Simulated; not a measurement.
# O4C4H2Li2, a composed functional: a self-consistent calculation at fixed positions

Program: an electronic-structure code (development build), plane waves with its own PAW datasets. The cell is a slab in vacuum. It was generated, and needn't be a real material.

## Input

Lengths are in Å, energies in eV and positions fractional. Keys for the starting density, mixing and convergence are left out.

```yaml
crystal:
  lattice:
    - [7.630832, 0.0, 0.0]
    - [0.210892, 3.423432, 0.0]
    - [0.0, 0.0, 20.1661742]
  atoms:
    - { symbol: O, position: [0.777349, 0.980201, 0.45528791] }
    - { symbol: O, position: [0.380133, 0.303757, 0.54324083] }
    - { symbol: O, position: [0.740752, 0.835047, 0.56138396] }
    - { symbol: O, position: [0.394336, 0.443112, 0.42877612] }
    - { symbol: C, position: [0.834442, 0.982333, 0.51507013] }
    - { symbol: C, position: [0.31754, 0.289962, 0.48443472] }
    - { symbol: C, position: [0.008618, 0.089793, 0.51856929] }
    - { symbol: C, position: [0.115528, 0.204154, 0.47625214] }
    - { symbol: H, position: [0.048761, 0.106269, 0.5785021] }
    - { symbol: H, position: [0.086347, 0.206628, 0.4214979] }
    - { symbol: Li, position: [0.651304, 0.498848, 0.42235179] }
    - { symbol: Li, position: [0.496777, 0.767153, 0.57427914] }
kpoints:
  mp_grid: { grid: [3, 5, 1], shift: [0.0, 0.5, 0.0] }
magnetization:
  spin_polarized: false
scf:
  occupations: { method: fermi_dirac }
  lower_state_search: "off"
hamiltonian:
  pseudopotentials: { kind: paw }
  xc: { exchange: { slater: 0.86, rpw86: 0.14 }, correlation: lda }
efield:
  axis: 3
  dipole_correction: true
basis:
  ecutwfc: 420
```

## Result

- Free energy: -3653.0446 eV per cell, -304.4204 eV per atom (its zero depends on the PAW datasets)
- Energy extrapolated to zero smearing: -3653.0446 eV per cell
- Valence electrons: 48
- k-points at the start of the run: 8
- Spin: not polarised

Electrons near each atom are the smooth valence density's integral over a sphere (radii in Å: O 0.95, C 1.06, H 0.66, Li 1.40). The spheres may overlap, only waves up to 11 Å⁻¹ are summed, and the values aren't ionic charges.

| Atom | Electrons |
|---|---|
| O 1 | 5.93 |
| O 2 | 5.92 |
| O 3 | 5.87 |
| O 4 | 5.73 |
| C 5 | 5.53 |
| C 6 | 4.96 |
| C 7 | 4.80 |
| C 8 | 4.61 |
| H 9 | 0.70 |
| H 10 | 0.81 |
| Li 11 | 2.90 |
| Li 12 | 3.11 |

Long-wave Fourier components of the smooth valence density, as its integral over the cell times exp(-iG·r), in electrons:

| h k l | d, Å | Re | Im |
|---|---|---|---|
| 0 0 1 | 20.166 | -45.1 | -0.60 |
| 0 0 2 | 10.083 | 36.9 | 0.93 |
| 1 0 0 | 7.616 | -3.82 | 2.47 |
| 1 0 1 | 7.125 | 1.83 | -1.79 |
| 1 0 -1 | 7.125 | 4.30 | -2.64 |
| 0 0 3 | 6.722 | -25.5 | -0.83 |
| 1 0 2 | 6.077 | 1.07 | 0.90 |
| 1 0 -2 | 6.077 | -3.08 | 2.08 |
| 0 0 4 | 5.042 | 13.0 | 0.31 |
| 1 0 3 | 5.040 | -4.11 | -0.07 |
| 1 0 -3 | 5.040 | 0.43 | -0.76 |
| 1 0 4 | 4.204 | 6.57 | -0.55 |
| 1 0 -4 | 4.204 | 2.97 | -1.13 |
| 0 0 5 | 4.033 | -1.90 | 0.48 |

This state isn't known to be the ground state.
